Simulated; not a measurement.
# Li10, PBE: a self-consistent calculation at fixed positions

Program: an electronic-structure code (development build), plane waves with its own PAW datasets. The cell is a known structure type with other elements put in, at an estimated volume. It was generated, and needn't be a real material.

## Input

Lengths are in Å, energies in eV and positions fractional. Keys for the starting density, mixing and convergence are left out.

```yaml
crystal:
  lattice:
    - [10.911911, 0.0, 0.0]
    - [0.0, 10.911911, 0.0]
    - [0.0, 0.0, 3.374154]
  atoms:
    - { symbol: Li, position: [0.079, 0.204, 0.496] }
    - { symbol: Li, position: [0.204, 0.921, 0.504] }
    - { symbol: Li, position: [0.921, 0.796, 0.496] }
    - { symbol: Li, position: [0.796, 0.079, 0.504] }
    - { symbol: Li, position: [0.579, 0.296, 0.504] }
    - { symbol: Li, position: [0.704, 0.579, 0.496] }
    - { symbol: Li, position: [0.421, 0.704, 0.504] }
    - { symbol: Li, position: [0.296, 0.421, 0.496] }
    - { symbol: Li, position: [0.0, 0.5, 0.499] }
    - { symbol: Li, position: [0.5, 0.0, 0.501] }
kpoints:
  mp_grid: { grid: [2, 2, 5], shift: [0.5, 0.5, 0.0] }
magnetization:
  spin_polarized: false
scf:
  occupations: { method: fermi_dirac }
  lower_state_search: "off"
hamiltonian:
  pseudopotentials: { kind: paw }
  xc: pbe
basis:
  ecutwfc: 420
```

## Result

- Free energy: -2043.0859 eV per cell, -204.3086 eV per atom (its zero depends on the PAW datasets)
- Energy extrapolated to zero smearing: -2042.9880 eV per cell
- Valence electrons: 30
- k-points at the start of the run: 3
- Spin: not polarised

Electrons near each atom are the smooth valence density's integral over a sphere (radii in Å: Li 1.40). The spheres may overlap, only waves up to 11 Å⁻¹ are summed, and the values aren't ionic charges.

| Atom | Electrons |
|---|---|
| Li 1 | 2.27 |
| Li 2 | 2.27 |
| Li 3 | 2.27 |
| Li 4 | 2.27 |
| Li 5 | 2.27 |
| Li 6 | 2.27 |
| Li 7 | 2.27 |
| Li 8 | 2.27 |
| Li 9 | 2.27 |
| Li 10 | 2.27 |

Long-wave Fourier components of the smooth valence density, as its integral over the cell times exp(-iG·r), in electrons:

| h k l | d, Å | Re | Im |
|---|---|---|---|
| 0 2 0 | 5.456 | 2.00 | 0.00 |
| 2 0 0 | 5.456 | 2.00 | 0.00 |
| 1 2 0 | 4.880 | 4.94 | 0.00 |
| 1 -2 0 | 4.880 | -4.94 | 0.00 |
| 2 1 0 | 4.880 | -4.94 | 0.00 |
| 2 -1 0 | 4.880 | 4.94 | 0.00 |
| 2 2 0 | 3.858 | -3.21 | 0.00 |
| 2 -2 0 | 3.858 | -3.21 | 0.00 |
| 1 3 0 | 3.451 | -8.36 | 0.00 |
| 1 -3 0 | 3.451 | -8.36 | 0.00 |
| 3 1 0 | 3.451 | -8.36 | 0.00 |
| 3 -1 0 | 3.451 | -8.36 | 0.00 |
| 0 0 1 | 3.374 | -18.2 | 0.00 |
| 0 1 1 | 3.224 | 0.00 | 0.13 |

This state isn't known to be the ground state.
